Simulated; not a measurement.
# I3Al7Ag2, a composed functional: a self-consistent calculation at fixed positions

Program: an electronic-structure code (development build), plane waves with its own PAW datasets. The cell is a known structure type with other elements put in, then strained and with its atoms displaced. It was generated, and needn't be a real material.

## Input

Lengths are in Å, energies in eV and positions fractional. Keys for the starting density, mixing and convergence are left out.

```yaml
crystal:
  lattice:
    - [2.922061, 5.088562, 0.077859]
    - [-3.063121, 5.170003, 0.039559]
    - [0.107937, -3.311696, 9.229884]
  atoms:
    - { symbol: I, position: [0.169166, 0.113039, 0.412002] }
    - { symbol: I, position: [0.876651, 0.830431, 0.591276] }
    - { symbol: Al, position: [0.594573, 0.609877, 0.225823] }
    - { symbol: Al, position: [0.150542, 0.522741, 0.244448] }
    - { symbol: Al, position: [0.582729, 0.128716, 0.266527] }
    - { symbol: Al, position: [0.921212, 0.40614, 0.75581] }
    - { symbol: Al, position: [0.41644, 0.403465, 0.741408] }
    - { symbol: Al, position: [0.435662, 0.903431, 0.760687] }
    - { symbol: Al, position: [0.5241, 0.442375, 0.510083] }
    - { symbol: I, position: [0.0171, 0.026584, 0.00719] }
    - { symbol: Ag, position: [0.350167, 0.34985, 0.035782] }
    - { symbol: Ag, position: [0.656229, 0.658813, 0.977698] }
kpoints:
  mp_grid: { grid: [4, 4, 2], shift: [0.0, 0.0, 0.0] }
magnetization:
  spin_polarized: false
scf:
  occupations: { method: cold, width: 0.0194 }
  lower_state_search: "off"
hamiltonian:
  pseudopotentials: { kind: paw }
  xc: { exchange: { b88: 0.21, pbe: 0.79 }, correlation: pbesol }
basis:
  ecutwfc: 420
```

## Result

- Free energy: -41566.2612 eV per cell, -3463.8551 eV per atom (its zero depends on the PAW datasets)
- Energy extrapolated to zero smearing: -41566.2611 eV per cell
- Valence electrons: 110
- k-points at the start of the run: 20
- Spin: not polarised

Electrons near each atom are the smooth valence density's integral over a sphere (radii in Å: I 1.40, Al 1.40, Ag 1.40). The spheres may overlap, only waves up to 11 Å⁻¹ are summed, and the values aren't ionic charges.

| Atom | Electrons |
|---|---|
| I 1 | 15.05 |
| I 2 | 15.04 |
| Al 3 | 1.85 |
| Al 4 | 2.07 |
| Al 5 | 1.99 |
| Al 6 | 1.86 |
| Al 7 | 1.88 |
| Al 8 | 1.82 |
| Al 9 | 1.96 |
| I 10 | 15.04 |
| Ag 11 | 18.15 |
| Ag 12 | 18.09 |

Long-wave Fourier components of the smooth valence density, as its integral over the cell times exp(-iG·r), in electrons:

| h k l | d, Å | Re | Im |
|---|---|---|---|
| 0 0 1 | 9.267 | 22.4 | -1.78 |
| 0 1 0 | 5.141 | 7.74 | -0.21 |
| 1 0 0 | 5.043 | 6.76 | -3.56 |
| 1 1 -1 | 5.021 | 11.9 | -3.03 |
| 0 1 -1 | 4.895 | -2.34 | -1.78 |
| 1 1 0 | 4.847 | -4.50 | -2.88 |
| 1 0 -1 | 4.758 | -1.41 | -1.23 |
| 0 0 2 | 4.633 | 47.0 | -4.24 |
| 0 1 1 | 4.180 | -31.0 | -4.19 |
| 1 0 1 | 4.161 | -30.5 | 3.11 |
| 1 1 -2 | 4.080 | -29.6 | -3.82 |
| 1 1 1 | 3.814 | -0.62 | -4.13 |
| 0 1 -2 | 3.809 | -3.98 | -3.84 |
| 1 0 -2 | 3.719 | -4.74 | 0.85 |

This state isn't known to be the ground state.
